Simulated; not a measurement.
# Sm2O2, r2SCAN: a self-consistent calculation at fixed positions

Program: an electronic-structure code (development build), plane waves with its own PAW datasets. The cell is a known structure type with other elements put in, at an estimated volume. It was generated, and needn't be a real material.

## Input

Lengths are in Å, energies in eV and positions fractional. Keys for the starting density, mixing and convergence are left out.

```yaml
crystal:
  lattice:
    - [2.6394256, 2.6394256, 0.0]
    - [-2.6394256, 2.6394256, 0.0]
    - [0.0, 0.0, 5.2788512]
  atoms:
    - { symbol: Sm, position: [0.0, 0.0, 0.0], spin: 6.0 }
    - { symbol: Sm, position: [0.5, 0.5, 0.5], spin: 6.0 }
    - { symbol: O, position: [0.0, 0.0, 0.5] }
    - { symbol: O, position: [0.5, 0.5, 0.0] }
kpoints:
  mp_grid: { grid: [5, 5, 4], shift: [0.5, 0.5, 0.5] }
magnetization:
  spin_polarized: true
scf:
  occupations: { method: fermi_dirac, width: 0.0345 }
hamiltonian:
  pseudopotentials: { kind: paw }
  xc: r2scan
basis:
  ecutwfc: 500
```

## Result

- Free energy: -17660.2792 eV per cell, -4415.0698 eV per atom (its zero depends on the PAW datasets)
- Energy extrapolated to zero smearing: -17660.2714 eV per cell
- Valence electrons: 44
- k-points at the start of the run: 50 (the crystal's symmetry wasn't imposed)
- Spin: collinear
- Total spin moment of the cell: about 11.9 μB

Electrons near each atom are the smooth valence density's integral over a sphere (radii in Å: Sm 1.40, O 0.95). The spheres may overlap, only waves up to 11 Å⁻¹ are summed, and the values aren't ionic charges. The spin moments are the program's own, from other spheres that don't overlap.

| Atom | Electrons | Spin moment, μB |
|---|---|---|
| Sm 1 | 13.76 | 5.66 |
| Sm 2 | 13.76 | 5.66 |
| O 3 | 5.61 | -0.08 |
| O 4 | 5.61 | -0.08 |

Long-wave Fourier components of the smooth valence density, as its integral over the cell times exp(-iG·r), in electrons:

| h k l | d, Å | Re | Im |
|---|---|---|---|
| 0 1 1 | 3.048 | 8.65 | 0.00 |
| 0 1 -1 | 3.048 | 8.65 | 0.00 |
| 1 0 1 | 3.048 | 8.66 | 0.00 |
| 1 0 -1 | 3.048 | 8.66 | 0.00 |
| 0 0 2 | 2.639 | 23.8 | 0.00 |
| 1 1 0 | 2.639 | 23.8 | 0.00 |
| 1 -1 0 | 2.639 | 23.8 | 0.00 |
| 0 2 0 | 1.866 | 14.5 | 0.00 |
| 1 1 2 | 1.866 | 14.5 | 0.00 |
| 1 1 -2 | 1.866 | 14.5 | 0.00 |
| 1 -1 2 | 1.866 | 14.5 | 0.00 |
| 1 -1 -2 | 1.866 | 14.5 | 0.00 |
| 2 0 0 | 1.866 | 14.5 | 0.00 |
| 0 2 1 | 1.760 | 0.06 | 0.00 |

This state isn't known to be the ground state. An open f shell has many self-consistent states, and a run often ends in a higher one.
